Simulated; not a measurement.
# ZrRb2Cl6, PBE: a self-consistent calculation at fixed positions

Program: an electronic-structure code (development build), plane waves with its own PAW datasets. The cell matches entry 1010195 of the Crystallography Open Database, at 0.991 times its volume per atom.

## Input

Lengths are in Å, energies in eV and positions fractional. Keys for the starting density, mixing and convergence are left out.

```yaml
crystal:
  lattice:
    - [0.0, 5.073665, 5.073665]
    - [5.073665, 0.0, 5.073665]
    - [5.073665, 5.073665, 0.0]
  atoms:
    - { symbol: Zr, position: [0.0, 0.0, 0.0], spin: 0.1111 }
    - { symbol: Rb, position: [0.25, 0.25, 0.25], spin: 0.1111 }
    - { symbol: Rb, position: [0.75, 0.75, 0.75], spin: 0.1111 }
    - { symbol: Cl, position: [0.76, 0.24, 0.24], spin: 0.1111 }
    - { symbol: Cl, position: [0.24, 0.76, 0.24], spin: 0.1111 }
    - { symbol: Cl, position: [0.24, 0.76, 0.76], spin: 0.1111 }
    - { symbol: Cl, position: [0.76, 0.24, 0.76], spin: 0.1111 }
    - { symbol: Cl, position: [0.24, 0.24, 0.76], spin: 0.1111 }
    - { symbol: Cl, position: [0.76, 0.76, 0.24], spin: 0.1111 }
kpoints:
  mp_grid: { grid: [3, 3, 3], shift: [0.0, 0.0, 0.0] }
magnetization:
  spin_polarized: true
scf:
  occupations: { method: fermi_dirac, width: 0.0407 }
hamiltonian:
  pseudopotentials: { kind: paw }
  xc: pbe
basis:
  ecutwfc: 420
total_charge: 1.0
```

## Result

- Free energy: -17215.3277 eV per cell, -1912.8142 eV per atom (its zero depends on the PAW datasets)
- Energy extrapolated to zero smearing: -17215.3008 eV per cell
- Valence electrons: 71
- k-points at the start of the run: 4
- Spin: collinear, with every site's spin moment under 0.01 μB

Electrons near each atom are the smooth valence density's integral over a sphere (radii in Å: Zr 1.40, Rb 1.40, Cl 1.28). The spheres may overlap, only waves up to 11 Å⁻¹ are summed, and the values aren't ionic charges.

| Atom | Electrons |
|---|---|
| Zr 1 | 10.06 |
| Rb 2 | 7.42 |
| Rb 3 | 7.42 |
| Cl 4 | 6.17 |
| Cl 5 | 6.17 |
| Cl 6 | 6.17 |
| Cl 7 | 6.17 |
| Cl 8 | 6.17 |
| Cl 9 | 6.17 |

Long-wave Fourier components of the smooth valence density, as its integral over the cell times exp(-iG·r), in electrons:

| h k l | d, Å | Re | Im |
|---|---|---|---|
| 0 0 1 | 5.859 | 11.6 | 0.00 |
| 0 1 0 | 5.859 | 11.6 | 0.00 |
| 1 0 0 | 5.859 | 11.6 | 0.00 |
| 1 1 1 | 5.859 | 11.6 | 0.00 |
| 0 1 1 | 5.074 | 6.94 | 0.00 |
| 1 0 1 | 5.074 | 6.94 | 0.00 |
| 1 1 0 | 5.074 | 6.94 | 0.00 |
| 0 1 -1 | 3.588 | 8.60 | 0.00 |
| 1 0 -1 | 3.588 | 8.60 | 0.00 |
| 1 1 2 | 3.588 | 8.60 | 0.00 |
| 1 2 1 | 3.588 | 8.60 | 0.00 |
| 1 -1 0 | 3.588 | 8.60 | 0.00 |
| 2 1 1 | 3.588 | 8.60 | 0.00 |
| 0 1 2 | 3.059 | 5.44 | 0.00 |

This state isn't known to be the ground state.
